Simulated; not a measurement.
# LaO6N3, PBE: a self-consistent calculation at fixed positions

Program: an electronic-structure code (development build), plane waves with its own PAW datasets. The cell is strained, with displaced atoms. It was generated, and needn't be a real material.

## Input

Lengths are in Å, energies in eV and positions fractional. Keys for the starting density, mixing and convergence are left out.

```yaml
crystal:
  lattice:
    - [5.365353, 3.035232, 1.373898]
    - [-5.45404, 3.198736, 1.351673]
    - [0.097255, -6.276051, 1.457317]
  atoms:
    - { symbol: La, position: [0.266825, 0.275145, 0.276785] }
    - { symbol: O, position: [0.547466, 0.162385, 0.146879] }
    - { symbol: O, position: [0.152933, 0.555555, 0.150266] }
    - { symbol: O, position: [0.147842, 0.143418, 0.554976] }
    - { symbol: O, position: [0.600156, 0.856595, 0.861155] }
    - { symbol: O, position: [0.86244, 0.605614, 0.862742] }
    - { symbol: O, position: [0.860805, 0.858484, 0.605377] }
    - { symbol: "N", position: [0.420393, 0.875543, 0.882772] }
    - { symbol: "N", position: [0.888625, 0.430749, 0.886202] }
    - { symbol: "N", position: [0.904432, 0.900255, 0.434575] }
kpoints:
  mp_grid: { grid: [5, 5, 5], shift: [0.0, 0.0, 0.0] }
magnetization:
  spin_polarized: false
scf:
  occupations: { method: fermi_dirac }
  lower_state_search: "off"
hamiltonian:
  pseudopotentials: { kind: paw }
  xc: pbe
basis:
  ecutwfc: 420
```

## Result

- Free energy: -10800.0124 eV per cell, -1080.0012 eV per atom (its zero depends on the PAW datasets)
- Energy extrapolated to zero smearing: -10800.0115 eV per cell
- Valence electrons: 62
- k-points at the start of the run: 63
- Spin: not polarised

Electrons near each atom are the smooth valence density's integral over a sphere (radii in Å: La 1.40, O 0.95, N 1.02). The spheres may overlap, only waves up to 11 Å⁻¹ are summed, and the values aren't ionic charges.

| Atom | Electrons |
|---|---|
| La 1 | 8.08 |
| O 2 | 5.80 |
| O 3 | 5.89 |
| O 4 | 6.23 |
| O 5 | 5.99 |
| O 6 | 5.92 |
| O 7 | 5.82 |
| N 8 | 5.75 |
| N 9 | 5.81 |
| N 10 | 6.21 |

Long-wave Fourier components of the smooth valence density, as its integral over the cell times exp(-iG·r), in electrons:

| h k l | d, Å | Re | Im |
|---|---|---|---|
| 0 1 -1 | 5.489 | 4.94 | -0.11 |
| 1 -1 0 | 5.408 | 5.43 | -0.40 |
| 1 0 -1 | 5.348 | 4.79 | 0.18 |
| 0 0 1 | 3.849 | 4.82 | 2.25 |
| 0 1 0 | 3.809 | 4.53 | 2.18 |
| 1 0 0 | 3.801 | 5.36 | 1.22 |
| 1 -2 1 | 3.166 | -9.09 | 3.07 |
| 1 -1 1 | 3.159 | -20.2 | -0.39 |
| 1 1 -2 | 3.130 | -10.0 | 3.27 |
| 1 -1 -1 | 3.113 | -19.8 | 0.15 |
| 1 1 -1 | 3.092 | -20.1 | 0.18 |
| 2 -1 -1 | 3.084 | -10.4 | -1.98 |
| 0 1 -2 | 2.748 | 12.7 | 4.28 |
| 0 2 -2 | 2.745 | 14.8 | -0.59 |

This state isn't known to be the ground state.
